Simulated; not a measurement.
# Na2Au2P4, r2SCAN: a self-consistent calculation at fixed positions

Program: an electronic-structure code (development build), plane waves with its own PAW datasets. The cell is a known structure type with other elements put in, at an estimated volume. It was generated, and needn't be a real material.

## Input

Lengths are in Å, energies in eV and positions fractional. Keys for the starting density, mixing and convergence are left out.

```yaml
crystal:
  lattice:
    - [4.394275, 0.0, 0.0]
    - [2.197137, -6.414428, 0.0]
    - [0.0, 0.0, -6.412736]
  atoms:
    - { symbol: Na, position: [0.312, 0.376, 0.75] }
    - { symbol: Na, position: [0.688, 0.624, 0.25] }
    - { symbol: Au, position: [0.984, 0.032, 0.75] }
    - { symbol: Au, position: [0.016, 0.968, 0.25] }
    - { symbol: P, position: [0.118, 0.764, 0.0] }
    - { symbol: P, position: [0.882, 0.236, 0.5] }
    - { symbol: P, position: [0.882, 0.236, 0.0] }
    - { symbol: P, position: [0.118, 0.764, 0.5] }
kpoints:
  mp_grid: { grid: [4, 3, 3], shift: [0.0, 0.5, 0.0] }
magnetization:
  spin_polarized: false
scf:
  occupations: { method: fermi_dirac, width: 0.0134 }
  lower_state_search: "off"
hamiltonian:
  pseudopotentials: { kind: paw }
  xc: r2scan
basis:
  ecutwfc: 500
```

## Result

- Free energy: -32335.7576 eV per cell, -4041.9697 eV per atom (its zero depends on the PAW datasets)
- Energy extrapolated to zero smearing: -32335.7554 eV per cell
- Valence electrons: 76
- k-points at the start of the run: 14
- Spin: not polarised

Electrons near each atom are the smooth valence density's integral over a sphere (radii in Å: Na 1.40, Au 1.40, P 1.39). The spheres may overlap, only waves up to 11 Å⁻¹ are summed, and the values aren't ionic charges.

| Atom | Electrons |
|---|---|
| Na 1 | 8.34 |
| Na 2 | 8.34 |
| Au 3 | 18.70 |
| Au 4 | 18.70 |
| P 5 | 5.04 |
| P 6 | 5.04 |
| P 7 | 5.04 |
| P 8 | 5.04 |

Long-wave Fourier components of the smooth valence density, as its integral over the cell times exp(-iG·r), in electrons:

| h k l | d, Å | Re | Im |
|---|---|---|---|
| 0 1 0 | 6.414 | 22.8 | 0.00 |
| 0 1 1 | 4.535 | 16.7 | 0.00 |
| 0 1 -1 | 4.535 | -16.7 | 0.00 |
| 1 1 0 | 4.157 | 31.7 | 0.00 |
| 1 0 0 | 4.157 | 31.7 | 0.00 |
| 1 0 1 | 3.488 | 10.3 | 0.00 |
| 1 0 -1 | 3.488 | -10.3 | 0.00 |
| 1 1 1 | 3.488 | -10.3 | 0.00 |
| 1 1 -1 | 3.488 | 10.3 | 0.00 |
| 0 2 0 | 3.207 | 14.8 | 0.00 |
| 0 0 2 | 3.206 | -30.0 | 0.00 |
| 1 2 0 | 3.065 | 30.5 | 0.00 |
| 1 -1 0 | 3.065 | 30.5 | 0.00 |
| 0 2 1 | 2.869 | -4.13 | 0.00 |

This state isn't known to be the ground state.
